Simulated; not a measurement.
# O6Cu3LuBa2, PBE: a self-consistent calculation at fixed positions

Program: an electronic-structure code (development build), plane waves with its own PAW datasets. The cell matches entry 1534028 of the Crystallography Open Database, at 1.018 times its volume per atom.

## Input

Lengths are in Å, energies in eV and positions fractional. Keys for the starting density, mixing and convergence are left out.

```yaml
crystal:
  lattice:
    - [3.863338, 0.0, 0.0]
    - [0.0, 3.863338, 0.0]
    - [0.0, 0.0, 11.913274]
  atoms:
    - { symbol: O, position: [0.0, 0.0, 0.1521] }
    - { symbol: O, position: [0.0, 0.0, 0.8479] }
    - { symbol: Cu, position: [0.0, 0.0, 0.3636] }
    - { symbol: Cu, position: [0.0, 0.0, 0.6364] }
    - { symbol: Lu, position: [0.5, 0.5, 0.5] }
    - { symbol: Ba, position: [0.5, 0.5, 0.1957] }
    - { symbol: Ba, position: [0.5, 0.5, 0.8043] }
    - { symbol: Cu, position: [0.0, 0.0, 0.0] }
    - { symbol: O, position: [0.0, 0.5, 0.3816] }
    - { symbol: O, position: [0.5, 0.0, 0.3816] }
    - { symbol: O, position: [0.0, 0.5, 0.6184] }
    - { symbol: O, position: [0.5, 0.0, 0.6184] }
kpoints:
  mp_grid: { grid: [5, 5, 2], shift: [0.5, 0.5, 0.5] }
magnetization:
  spin_polarized: false
scf:
  occupations: { method: fermi_dirac }
  lower_state_search: "off"
hamiltonian:
  pseudopotentials: { kind: paw }
  xc: pbe
basis:
  ecutwfc: 420
```

## Result

- Free energy: -49919.2443 eV per cell, -4159.9370 eV per atom (its zero depends on the PAW datasets)
- Energy extrapolated to zero smearing: -49919.1873 eV per cell
- Valence electrons: 138
- k-points at the start of the run: 6
- Spin: not polarised

Electrons near each atom are the smooth valence density's integral over a sphere (radii in Å: O 0.95, Cu 1.40, Lu 1.40, Ba 1.40). The spheres may overlap, only waves up to 11 Å⁻¹ are summed, and the values aren't ionic charges.

| Atom | Electrons |
|---|---|
| O 1 | 5.63 |
| O 2 | 5.63 |
| Cu 3 | 19.16 |
| Cu 4 | 19.16 |
| Lu 5 | 22.90 |
| Ba 6 | 7.38 |
| Ba 7 | 7.38 |
| Cu 8 | 19.13 |
| O 9 | 5.68 |
| O 10 | 5.68 |
| O 11 | 5.68 |
| O 12 | 5.68 |

Long-wave Fourier components of the smooth valence density, as its integral over the cell times exp(-iG·r), in electrons:

| h k l | d, Å | Re | Im |
|---|---|---|---|
| 0 0 1 | 11.913 | -34.4 | 0.00 |
| 0 0 2 | 5.957 | 21.4 | 0.00 |
| 0 0 3 | 3.971 | 17.1 | 0.00 |
| 0 1 0 | 3.863 | 28.6 | 0.00 |
| 1 0 0 | 3.863 | 28.6 | 0.00 |
| 0 1 1 | 3.675 | 17.0 | 0.00 |
| 0 1 -1 | 3.675 | 17.0 | 0.00 |
| 1 0 1 | 3.675 | 17.0 | 0.00 |
| 1 0 -1 | 3.675 | 17.0 | 0.00 |
| 0 1 2 | 3.241 | -4.23 | 0.00 |
| 0 1 -2 | 3.241 | -4.23 | 0.00 |
| 1 0 2 | 3.241 | -4.23 | 0.00 |
| 1 0 -2 | 3.241 | -4.23 | 0.00 |
| 0 0 4 | 2.978 | -19.4 | 0.00 |

This state isn't known to be the ground state.
